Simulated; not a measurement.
# BiNb2H8, PBE: a self-consistent calculation at fixed positions

Program: an electronic-structure code (development build), plane waves with its own PAW datasets. The cell is a crystal's, with a point defect. It was generated, and needn't be a real material.

## Input

Lengths are in Å, energies in eV and positions fractional. Keys for the starting density, mixing and convergence are left out.

```yaml
crystal:
  lattice:
    - [3.892852, -0.006425, -0.020563]
    - [1.958756, -7.55864, -0.010804]
    - [0.029524, -0.000391, -5.60816]
  atoms:
    - { symbol: Bi, position: [0.32636, 0.357783, 0.748596] }
    - { symbol: Nb, position: [0.086149, 0.837988, 0.753494], spin: 1.0 }
    - { symbol: Nb, position: [0.926259, 0.165989, 0.249898], spin: 1.0 }
    - { symbol: H, position: [0.995379, 0.002427, 0.996428] }
    - { symbol: H, position: [0.99261, 0.998854, 0.503821] }
    - { symbol: H, position: [0.619402, 0.779837, 0.745205] }
    - { symbol: H, position: [0.391298, 0.22045, 0.240185] }
    - { symbol: H, position: [0.161261, 0.649135, 0.521008] }
    - { symbol: H, position: [0.825762, 0.35111, 0.015431] }
    - { symbol: H, position: [0.814247, 0.353252, 0.48607] }
    - { symbol: H, position: [0.169589, 0.652514, 0.994018] }
kpoints:
  mp_grid: { grid: [5, 3, 3], shift: [0.5, 0.0, 0.5] }
magnetization:
  spin_polarized: true
scf:
  occupations: { method: fermi_dirac }
hamiltonian:
  pseudopotentials: { kind: paw }
  xc: pbe
basis:
  ecutwfc: 420
```

## Result

- Free energy: -21622.1935 eV per cell, -1965.6540 eV per atom (its zero depends on the PAW datasets)
- Energy extrapolated to zero smearing: -21622.1176 eV per cell
- Valence electrons: 49
- k-points at the start of the run: 23
- Spin: collinear
- Total spin moment of the cell: about -0.1 μB

Electrons near each atom are the smooth valence density's integral over a sphere (radii in Å: Bi 1.40, Nb 1.40, H 0.66). The spheres may overlap, only waves up to 11 Å⁻¹ are summed, and the values aren't ionic charges. The spin moments are the program's own, from other spheres that don't overlap.

| Atom | Electrons | Spin moment, μB |
|---|---|---|
| Bi 1 | 12.49 | -0.01 |
| Nb 2 | 11.10 | 0.50 |
| Nb 3 | 11.15 | -0.57 |
| H 4 | 0.73 | 0.00 |
| H 5 | 0.72 | 0.00 |
| H 6 | 0.67 | 0.00 |
| H 7 | 0.66 | 0.00 |
| H 8 | 0.61 | 0.01 |
| H 9 | 0.63 | -0.01 |
| H 10 | 0.63 | -0.01 |
| H 11 | 0.61 | 0.00 |

Long-wave Fourier components of the smooth valence density, as its integral over the cell times exp(-iG·r), in electrons:

| h k l | d, Å | Re | Im |
|---|---|---|---|
| 0 1 0 | 7.555 | 3.52 | -10.3 |
| 0 0 1 | 5.608 | 0.17 | 11.9 |
| 0 1 1 | 4.503 | -9.31 | -6.30 |
| 0 1 -1 | 4.503 | 9.68 | 6.62 |
| 0 2 0 | 3.778 | -10.8 | 9.37 |
| 1 1 0 | 3.773 | 12.2 | 8.17 |
| 1 0 0 | 3.767 | 12.0 | -8.85 |
| 1 1 1 | 3.145 | -13.8 | -2.98 |
| 1 0 1 | 3.142 | 13.5 | -4.09 |
| 0 2 1 | 3.133 | -20.6 | -1.40 |
| 0 2 -1 | 3.133 | 20.3 | 1.40 |
| 1 1 -1 | 3.115 | 14.0 | 2.90 |
| 1 0 -1 | 3.112 | -13.0 | 3.80 |
| 1 2 0 | 3.085 | 7.19 | -2.22 |

This state isn't known to be the ground state.
